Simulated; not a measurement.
# RhCe2Sb8, r2SCAN: a self-consistent calculation at fixed positions

Program: an electronic-structure code (development build), plane waves with its own PAW datasets. The cell is a known structure type with other elements put in, at an estimated volume. It was generated, and needn't be a real material.

## Input

Lengths are in Å, energies in eV and positions fractional. Keys for the starting density, mixing and convergence are left out.

```yaml
crystal:
  lattice:
    - [4.85159, 0.0, 0.0]
    - [0.0, 4.85159, 0.0]
    - [0.0, 0.0, 12.731396]
  atoms:
    - { symbol: Rh, position: [0.0, 0.0, 0.0] }
    - { symbol: Ce, position: [0.0, 0.0, 0.30704] }
    - { symbol: Ce, position: [0.0, 0.0, 0.69296] }
    - { symbol: Sb, position: [0.5, 0.0, 0.5] }
    - { symbol: Sb, position: [0.0, 0.5, 0.5] }
    - { symbol: Sb, position: [0.5, 0.0, 0.11944] }
    - { symbol: Sb, position: [0.0, 0.5, 0.11944] }
    - { symbol: Sb, position: [0.5, 0.0, 0.88056] }
    - { symbol: Sb, position: [0.0, 0.5, 0.88056] }
    - { symbol: Sb, position: [0.5, 0.5, 0.30563] }
    - { symbol: Sb, position: [0.5, 0.5, 0.69437] }
kpoints:
  mp_grid: { grid: [4, 4, 2], shift: [0.0, 0.0, 0.5] }
magnetization:
  spin_polarized: false
scf:
  occupations: { method: fermi_dirac }
  lower_state_search: standard
hamiltonian:
  pseudopotentials: { kind: paw }
  xc: r2scan
basis:
  ecutwfc: 500
```

## Result

- Free energy: -71591.3665 eV per cell, -6508.3060 eV per atom (its zero depends on the PAW datasets)
- Energy extrapolated to zero smearing: -71591.0968 eV per cell
- Valence electrons: 161
- k-points at the start of the run: 6
- Spin: not polarised

Electrons near each atom are the smooth valence density's integral over a sphere (radii in Å: Rh 1.40, Ce 1.40, Sb 1.40). The spheres may overlap, only waves up to 11 Å⁻¹ are summed, and the values aren't ionic charges.

| Atom | Electrons |
|---|---|
| Rh 1 | 16.21 |
| Ce 2 | 9.26 |
| Ce 3 | 9.26 |
| Sb 4 | 13.02 |
| Sb 5 | 13.02 |
| Sb 6 | 13.04 |
| Sb 7 | 13.04 |
| Sb 8 | 13.04 |
| Sb 9 | 13.04 |
| Sb 10 | 13.04 |
| Sb 11 | 13.04 |

Long-wave Fourier components of the smooth valence density, as its integral over the cell times exp(-iG·r), in electrons:

| h k l | d, Å | Re | Im |
|---|---|---|---|
| 0 0 1 | 12.731 | 12.1 | 0.00 |
| 0 0 2 | 6.366 | 10.9 | 0.00 |
| 0 1 0 | 4.852 | 6.12 | 0.00 |
| 1 0 0 | 4.852 | 6.12 | 0.00 |
| 0 1 1 | 4.534 | 16.4 | 0.00 |
| 0 1 -1 | 4.534 | 16.4 | 0.00 |
| 1 0 1 | 4.534 | 16.4 | 0.00 |
| 1 0 -1 | 4.534 | 16.4 | 0.00 |
| 0 0 3 | 4.244 | -5.28 | 0.00 |
| 0 1 2 | 3.859 | 19.4 | 0.00 |
| 0 1 -2 | 3.859 | 19.4 | 0.00 |
| 1 0 2 | 3.859 | 19.4 | 0.00 |
| 1 0 -2 | 3.859 | 19.4 | 0.00 |
| 1 1 0 | 3.431 | -16.4 | 0.00 |

This state isn't known to be the ground state.
